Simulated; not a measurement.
# Al2B4Yb4, r2SCAN +U: a self-consistent calculation at fixed positions

Program: an electronic-structure code (development build), plane waves with its own PAW datasets. The cell is a known structure type with other elements put in, at an estimated volume. It was generated, and needn't be a real material.

## Input

Lengths are in Å, energies in eV and positions fractional. Keys for the starting density, mixing and convergence are left out.

```yaml
crystal:
  lattice:
    - [6.3238515, 0.0, 0.0]
    - [0.0, 6.3238515, 0.0]
    - [0.0, 0.0, 3.95042047]
  atoms:
    - { symbol: Al, position: [0.0, 0.0, 0.0], spin: 0.0 }
    - { symbol: Al, position: [0.5, 0.5, 0.0], spin: 0.0 }
    - { symbol: B, position: [0.376, 0.876, 0.0], spin: 0.0 }
    - { symbol: B, position: [0.124, 0.376, 0.0], spin: 0.0 }
    - { symbol: B, position: [0.624, 0.124, 0.0], spin: 0.0 }
    - { symbol: B, position: [0.876, 0.624, 0.0], spin: 0.0 }
    - { symbol: Yb, position: [0.17689, 0.67689, 0.5], spin: 1.0 }
    - { symbol: Yb, position: [0.32311, 0.17689, 0.5], spin: -1.0 }
    - { symbol: Yb, position: [0.82311, 0.32311, 0.5], spin: 1.0 }
    - { symbol: Yb, position: [0.67689, 0.82311, 0.5], spin: -1.0 }
kpoints:
  mp_grid: { grid: [3, 3, 5], shift: [0.5, 0.5, 0.5] }
magnetization:
  spin_polarized: true
scf:
  occupations: { method: cold, width: 0.1898 }
hamiltonian:
  pseudopotentials: { kind: paw }
  xc: r2scan
  hubbard: { projectors: atomic, sites: [{ species: Yb, l: f, u_eff: 6.62 }] }
basis:
  ecutwfc: 500
```

## Result

- Free energy: -56929.1590 eV per cell, -5692.9159 eV per atom (its zero depends on the PAW datasets)
- Energy extrapolated to zero smearing: -56929.1568 eV per cell
- Valence electrons: 114
- k-points at the start of the run: 12
- Spin: collinear
- Total spin moment of the cell: about 0.0 μB

Electrons near each atom are the smooth valence density's integral over a sphere (radii in Å: Al 1.40, B 1.15, Yb 1.40). The spheres may overlap, only waves up to 11 Å⁻¹ are summed, and the values aren't ionic charges. The spin moments are the program's own, from other spheres that don't overlap.

| Atom | Electrons | Spin moment, μB |
|---|---|---|
| Al 1 | 2.18 | 0.00 |
| Al 2 | 2.18 | 0.00 |
| B 3 | 2.60 | 0.00 |
| B 4 | 2.60 | 0.00 |
| B 5 | 2.60 | 0.00 |
| B 6 | 2.60 | 0.00 |
| Yb 7 | 22.01 | 1.01 |
| Yb 8 | 22.01 | -1.01 |
| Yb 9 | 22.01 | 1.01 |
| Yb 10 | 22.01 | -1.01 |

Long-wave Fourier components of the smooth valence density, as its integral over the cell times exp(-iG·r), in electrons:

| h k l | d, Å | Re | Im |
|---|---|---|---|
| 1 1 0 | 4.472 | -16.9 | 0.00 |
| 1 -1 0 | 4.472 | -16.9 | 0.00 |
| 0 0 1 | 3.950 | -64.8 | 0.00 |
| 0 2 0 | 3.162 | -39.4 | 0.00 |
| 2 0 0 | 3.162 | -39.4 | 0.00 |
| 1 1 1 | 2.961 | 10.9 | 0.00 |
| 1 1 -1 | 2.961 | 10.9 | 0.00 |
| 1 -1 1 | 2.961 | 10.9 | 0.00 |
| 1 -1 -1 | 2.961 | 10.9 | 0.00 |
| 1 2 0 | 2.828 | -40.8 | 0.00 |
| 1 -2 0 | 2.828 | 40.8 | 0.00 |
| 2 1 0 | 2.828 | 40.8 | 0.00 |
| 2 -1 0 | 2.828 | -40.8 | 0.00 |
| 0 2 1 | 2.469 | 34.6 | 0.00 |

This state isn't known to be the ground state.
